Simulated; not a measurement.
# O2, PBE: a self-consistent calculation at fixed positions

Program: an electronic-structure code (development build), plane waves with its own PAW datasets. The system is an isolated atom, molecule or cluster in a periodic box.

## Input

Lengths are in Å, energies in eV and positions fractional. Keys for the starting density, mixing and convergence are left out.

```yaml
crystal:
  lattice:
    - [9.401249, 0.0, 0.0]
    - [0.0, 11.549242, 0.0]
    - [0.0, 0.0, 10.951347]
  atoms:
    - { symbol: O, position: [0.937372, 0.286048, 0.023506] }
    - { symbol: O, position: [0.033439, 0.335498, 0.129302] }
kpoints:
  mp_grid: { grid: [1, 1, 1], shift: [0.0, 0.0, 0.0] }
magnetization:
  spin_polarized: false
scf:
  occupations: { method: fermi_dirac, width: 0.1132 }
  lower_state_search: "off"
hamiltonian:
  pseudopotentials: { kind: paw }
  xc: pbe
basis:
  ecutwfc: 420
```

## Result

- Free energy: -1126.9709 eV per cell, -563.4855 eV per atom (its zero depends on the PAW datasets)
- Energy extrapolated to zero smearing: -1126.8140 eV per cell
- Valence electrons: 12
- k-points at the start of the run: 1
- Spin: not polarised

Electrons near each atom are the smooth valence density's integral over a sphere (radii in Å: O 0.95). The spheres may overlap, only waves up to 11 Å⁻¹ are summed, and the values aren't ionic charges.

| Atom | Electrons |
|---|---|
| O 1 | 5.19 |
| O 2 | 5.19 |

Long-wave Fourier components of the smooth valence density, as its integral over the cell times exp(-iG·r), in electrons:

| h k l | d, Å | Re | Im |
|---|---|---|---|
| 0 1 0 | 11.549 | -4.30 | -10.7 |
| 0 0 1 | 10.951 | 9.78 | -5.09 |
| 1 0 0 | 9.401 | 11.0 | 1.01 |
| 0 1 1 | 7.947 | -7.62 | -6.54 |
| 0 1 -1 | 7.947 | 1.10 | -11.1 |
| 1 1 0 | 7.291 | -2.89 | -9.67 |
| 1 -1 0 | 7.291 | -5.07 | 9.88 |
| 1 0 1 | 7.133 | 8.38 | -3.43 |
| 1 0 -1 | 7.133 | 9.41 | 6.05 |
| 1 1 1 | 6.069 | -5.38 | -5.54 |
| 1 1 -1 | 6.069 | 2.04 | -10.6 |
| 1 -1 1 | 6.069 | 0.06 | 9.70 |
| 1 -1 -1 | 6.069 | -8.74 | 6.20 |
| 0 2 0 | 5.775 | -7.43 | 7.12 |

This state isn't known to be the ground state.
